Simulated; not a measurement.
# Se6Al4, r2SCAN: a self-consistent calculation at fixed positions

Program: an electronic-structure code (development build), plane waves with its own PAW datasets. The cell matches entry 2310488 of the Crystallography Open Database, at 1.017 times its volume per atom.

## Input

Lengths are in Å, energies in eV and positions fractional. Keys for the starting density, mixing and convergence are left out.

```yaml
crystal:
  lattice:
    - [5.87251732, 3.38373643, 0.0]
    - [5.87251732, -3.38373643, 0.0]
    - [3.80207285, 0.0, -6.30277977]
  atoms:
    - { symbol: Se, position: [0.75, 0.5834, 0.0] }
    - { symbol: Se, position: [0.5834, 0.75, 0.5] }
    - { symbol: Se, position: [0.0833, 0.9167, 0.0] }
    - { symbol: Se, position: [0.9167, 0.0833, 0.5] }
    - { symbol: Se, position: [0.4166, 0.25, 0.0] }
    - { symbol: Se, position: [0.25, 0.4166, 0.5] }
    - { symbol: Al, position: [0.4583, 0.6249, 0.875] }
    - { symbol: Al, position: [0.6249, 0.4583, 0.375] }
    - { symbol: Al, position: [0.125, 0.2916, 0.875] }
    - { symbol: Al, position: [0.2916, 0.125, 0.375] }
kpoints:
  mp_grid: { grid: [3, 3, 3], shift: [0.5, 0.5, 0.5] }
magnetization:
  spin_polarized: false
scf:
  occupations: { method: fermi_dirac }
  lower_state_search: "off"
hamiltonian:
  pseudopotentials: { kind: paw }
  xc: r2scan
basis:
  ecutwfc: 500
```

## Result

- Free energy: -35040.0321 eV per cell, -3504.0032 eV per atom (its zero depends on the PAW datasets)
- Energy extrapolated to zero smearing: -35040.0321 eV per cell
- Valence electrons: 108
- k-points at the start of the run: 10
- Spin: not polarised

Electrons near each atom are the smooth valence density's integral over a sphere (radii in Å: Se 1.40, Al 1.40). The spheres may overlap, only waves up to 11 Å⁻¹ are summed, and the values aren't ionic charges.

| Atom | Electrons |
|---|---|
| Se 1 | 15.25 |
| Se 2 | 15.25 |
| Se 3 | 15.10 |
| Se 4 | 15.10 |
| Se 5 | 15.25 |
| Se 6 | 15.25 |
| Al 7 | 2.26 |
| Al 8 | 2.26 |
| Al 9 | 2.25 |
| Al 10 | 2.25 |

Long-wave Fourier components of the smooth valence density, as its integral over the cell times exp(-iG·r), in electrons:

| h k l | d, Å | Re | Im |
|---|---|---|---|
| 0 1 0 | 5.615 | -1.79 | -2.11 |
| 1 0 0 | 5.615 | -1.79 | -2.11 |
| 1 1 0 | 5.028 | 0.30 | -3.03 |
| 0 1 1 | 4.963 | -1.45 | 0.21 |
| 1 0 1 | 4.963 | 1.45 | -0.21 |
| 1 0 -1 | 3.696 | -0.05 | -0.83 |
| 0 1 -1 | 3.696 | 0.05 | 0.83 |
| 1 1 2 | 3.650 | 1.59 | -0.02 |
| 1 2 1 | 3.388 | 0.02 | 36.8 |
| 2 1 1 | 3.388 | -0.02 | -36.8 |
| 1 -1 0 | 3.384 | 36.7 | 0.00 |
| 0 1 2 | 3.165 | 0.44 | -0.55 |
| 1 0 2 | 3.165 | 0.44 | -0.55 |
| 0 0 2 | 3.151 | 67.8 | 2.23 |

This state isn't known to be the ground state.
